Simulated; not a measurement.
# Sn2F12K2, PBE: a self-consistent calculation at fixed positions

Program: an electronic-structure code (development build), plane waves with its own PAW datasets. The cell is a slab in vacuum. It was generated, and needn't be a real material.

## Input

Lengths are in Å, energies in eV and positions fractional. Keys for the starting density, mixing and convergence are left out.

```yaml
crystal:
  lattice:
    - [5.053044, 0.0, 0.0]
    - [-0.694942, -5.256997, 0.0]
    - [0.0, 0.0, 22.246321]
  atoms:
    - { symbol: Sn, position: [0.913647, 0.92243, 0.140176] }
    - { symbol: Sn, position: [0.714328, 0.771168, 0.366777] }
    - { symbol: F, position: [0.652386, 0.017489, 0.085901] }
    - { symbol: F, position: [0.468675, 0.916821, 0.322777] }
    - { symbol: F, position: [0.050907, 0.754934, 0.079211] }
    - { symbol: F, position: [0.845433, 0.597689, 0.307347] }
    - { symbol: F, position: [0.66134, 0.617407, 0.160949] }
    - { symbol: F, position: [0.470667, 0.43972, 0.386248] }
    - { symbol: F, position: [0.127875, 0.781798, 0.178197] }
    - { symbol: F, position: [0.972041, 0.57149, 0.408468] }
    - { symbol: F, position: [0.715996, 0.09534, 0.205314] }
    - { symbol: F, position: [0.547198, 0.965687, 0.438463] }
    - { symbol: F, position: [0.112128, 0.180384, 0.117783] }
    - { symbol: F, position: [0.953647, 0.050031, 0.34187] }
    - { symbol: K, position: [0.514253, 0.506249, 0.020696] }
    - { symbol: K, position: [0.306827, 0.342072, 0.254952] }
kpoints:
  mp_grid: { grid: [4, 4, 1], shift: [0.5, 0.0, 0.0] }
magnetization:
  spin_polarized: false
scf:
  occupations: { method: fermi_dirac }
  lower_state_search: "off"
hamiltonian:
  pseudopotentials: { kind: paw }
  xc: pbe
basis:
  ecutwfc: 420
```

## Result

- Free energy: -24818.8619 eV per cell, -1551.1789 eV per atom (its zero depends on the PAW datasets)
- Energy extrapolated to zero smearing: -24818.5944 eV per cell
- Valence electrons: 130
- k-points at the start of the run: 8
- Spin: not polarised

Electrons near each atom are the smooth valence density's integral over a sphere (radii in Å: Sn 1.40, F 0.96, K 1.40). The spheres may overlap, only waves up to 11 Å⁻¹ are summed, and the values aren't ionic charges.

| Atom | Electrons |
|---|---|
| Sn 1 | 15.18 |
| Sn 2 | 13.48 |
| F 3 | 6.74 |
| F 4 | 6.74 |
| F 5 | 6.82 |
| F 6 | 6.78 |
| F 7 | 6.65 |
| F 8 | 6.56 |
| F 9 | 6.97 |
| F 10 | 6.56 |
| F 11 | 6.63 |
| F 12 | 6.52 |
| F 13 | 6.93 |
| F 14 | 6.70 |
| K 15 | 7.75 |
| K 16 | 7.77 |

Long-wave Fourier components of the smooth valence density, as its integral over the cell times exp(-iG·r), in electrons:

| h k l | d, Å | Re | Im |
|---|---|---|---|
| 0 0 1 | 22.246 | 6.86 | -91.2 |
| 0 0 2 | 11.123 | -13.1 | -1.64 |
| 0 0 3 | 7.415 | 5.84 | -37.4 |
| 0 0 4 | 5.562 | -39.5 | -2.55 |
| 0 1 0 | 5.257 | 12.8 | 24.2 |
| 0 1 1 | 5.116 | 21.4 | -13.9 |
| 0 1 -1 | 5.116 | -10.7 | 9.85 |
| 1 0 0 | 5.010 | 2.07 | 24.2 |
| 1 0 1 | 4.887 | 26.8 | -10.5 |
| 1 0 -1 | 4.887 | -7.33 | 1.66 |
| 0 1 2 | 4.753 | -8.56 | -12.9 |
| 0 1 -2 | 4.753 | -1.67 | 16.3 |
| 1 0 2 | 4.568 | -13.7 | -19.0 |
| 1 0 -2 | 4.568 | -1.45 | 16.1 |

This state isn't known to be the ground state.
